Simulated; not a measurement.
# W2Mg2, a composed functional: a self-consistent calculation at fixed positions

Program: an electronic-structure code (development build), plane waves with its own PAW datasets. The cell is a slab in vacuum. It was generated, and needn't be a real material.

## Input

Lengths are in Å, energies in eV and positions fractional. Keys for the starting density, mixing and convergence are left out.

```yaml
crystal:
  lattice:
    - [4.910528, 0.0, 0.0]
    - [0.366162, 7.451633, 0.0]
    - [0.0, 0.0, 18.56165919]
  atoms:
    - { symbol: W, position: [0.295277, 0.835243, 0.5420668] }
    - { symbol: W, position: [0.756261, 0.673541, 0.4579332] }
    - { symbol: Mg, position: [0.286277, 0.385961, 0.54142387] }
    - { symbol: Mg, position: [0.758837, 0.204293, 0.46313015] }
kpoints:
  mp_grid: { grid: [4, 3, 1], shift: [0.0, 0.0, 0.0] }
magnetization:
  spin_polarized: false
scf:
  occupations: { method: cold, width: 0.0647 }
  lower_state_search: "off"
hamiltonian:
  pseudopotentials: { kind: paw }
  xc: { exchange: r2scan, correlation: pbe }
efield:
  axis: 3
  dipole_correction: true
  amplitude: 0.072
basis:
  ecutwfc: 500
```

## Result

- Free energy: -24626.6437 eV per cell, -6156.6609 eV per atom (its zero depends on the PAW datasets)
- Energy extrapolated to zero smearing: -24626.6436 eV per cell
- Valence electrons: 48
- k-points at the start of the run: 7
- Spin: not polarised

Electrons near each atom are the smooth valence density's integral over a sphere (radii in Å: W 1.40, Mg 1.40). The spheres may overlap, only waves up to 11 Å⁻¹ are summed, and the values aren't ionic charges.

| Atom | Electrons |
|---|---|
| W 1 | 11.77 |
| W 2 | 11.78 |
| Mg 3 | 8.61 |
| Mg 4 | 8.59 |

Long-wave Fourier components of the smooth valence density, as its integral over the cell times exp(-iG·r), in electrons:

| h k l | d, Å | Re | Im |
|---|---|---|---|
| 0 0 1 | 18.562 | -45.7 | 0.26 |
| 0 0 2 | 9.281 | 39.2 | -0.45 |
| 0 1 0 | 7.452 | -3.77 | 6.98 |
| 0 1 1 | 6.915 | 3.17 | -5.76 |
| 0 1 -1 | 6.915 | 4.00 | -7.14 |
| 0 0 3 | 6.187 | -30.1 | 0.54 |
| 0 1 2 | 5.811 | -2.28 | 3.86 |
| 0 1 -2 | 5.811 | -3.85 | 6.18 |
| 1 0 0 | 4.905 | -4.07 | 0.66 |
| 0 1 3 | 4.760 | 1.23 | -1.84 |
| 0 1 -3 | 4.760 | 3.41 | -4.32 |
| 1 0 1 | 4.742 | 13.0 | -2.10 |
| 1 0 -1 | 4.742 | -5.21 | 0.73 |
| 0 0 4 | 4.640 | 20.0 | -0.51 |

This state isn't known to be the ground state.
